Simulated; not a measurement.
# Se5Pb5, a composed functional: a self-consistent calculation at fixed positions

Program: an electronic-structure code (development build), plane waves with its own PAW datasets. The cell is a slab in vacuum. It was generated, and needn't be a real material.

## Input

Lengths are in Å, energies in eV and positions fractional. Keys for the starting density, mixing and convergence are left out.

```yaml
crystal:
  lattice:
    - [4.450369, 0.0, 0.0]
    - [-2.224368, 3.854822, 0.0]
    - [0.0, 0.0, 30.577542]
  atoms:
    - { symbol: Se, position: [0.419078, 0.545475, 0.07042] }
    - { symbol: Se, position: [0.811183, 0.192568, 0.192138] }
    - { symbol: Se, position: [0.140376, 0.885232, 0.313532] }
    - { symbol: Se, position: [0.481777, 0.56106, 0.429404] }
    - { symbol: Se, position: [0.802843, 0.20946, 0.551933] }
    - { symbol: Pb, position: [0.122336, 0.844443, 0.045003] }
    - { symbol: Pb, position: [0.463848, 0.513024, 0.165661] }
    - { symbol: Pb, position: [0.75958, 0.181277, 0.28977] }
    - { symbol: Pb, position: [0.131128, 0.883783, 0.406168] }
    - { symbol: Pb, position: [0.445519, 0.492732, 0.517501] }
kpoints:
  mp_grid: { grid: [5, 5, 1], shift: [0.0, 0.0, 0.0] }
magnetization:
  spin_polarized: false
scf:
  occupations: { method: fermi_dirac }
  lower_state_search: "off"
hamiltonian:
  pseudopotentials: { kind: paw }
  xc: { exchange: r2scan, correlation: pbe }
basis:
  ecutwfc: 500
```

## Result

- Free energy: -86983.2754 eV per cell, -8698.3275 eV per atom (its zero depends on the PAW datasets)
- Energy extrapolated to zero smearing: -86983.2168 eV per cell
- Valence electrons: 150
- k-points at the start of the run: 13
- Spin: not polarised

Electrons near each atom are the smooth valence density's integral over a sphere (radii in Å: Se 1.40, Pb 1.40). The spheres may overlap, only waves up to 11 Å⁻¹ are summed, and the values aren't ionic charges.

| Atom | Electrons |
|---|---|
| Se 1 | 15.24 |
| Se 2 | 15.20 |
| Se 3 | 15.28 |
| Se 4 | 15.28 |
| Se 5 | 15.04 |
| Pb 6 | 12.04 |
| Pb 7 | 12.02 |
| Pb 8 | 12.06 |
| Pb 9 | 12.07 |
| Pb 10 | 12.00 |

Long-wave Fourier components of the smooth valence density, as its integral over the cell times exp(-iG·r), in electrons:

| h k l | d, Å | Re | Im |
|---|---|---|---|
| 0 0 1 | 30.578 | -24.1 | -73.6 |
| 0 0 2 | 15.289 | 21.0 | -11.8 |
| 0 0 3 | 10.193 | -13.2 | -13.4 |
| 0 0 4 | 7.644 | 7.21 | -22.2 |
| 0 0 5 | 6.115 | -0.37 | -0.27 |
| 0 0 6 | 5.096 | -4.31 | -25.2 |
| 0 0 7 | 4.368 | 15.3 | -18.6 |
| 0 1 0 | 3.855 | -9.15 | -1.60 |
| 1 0 0 | 3.855 | -10.8 | -2.86 |
| 1 -1 0 | 3.854 | 7.79 | 9.48 |
| 0 1 1 | 3.825 | -0.43 | 4.41 |
| 0 1 -1 | 3.825 | -4.79 | 11.9 |
| 1 0 1 | 3.824 | -1.97 | -7.85 |
| 1 0 -1 | 3.824 | 4.38 | -8.84 |

This state isn't known to be the ground state.
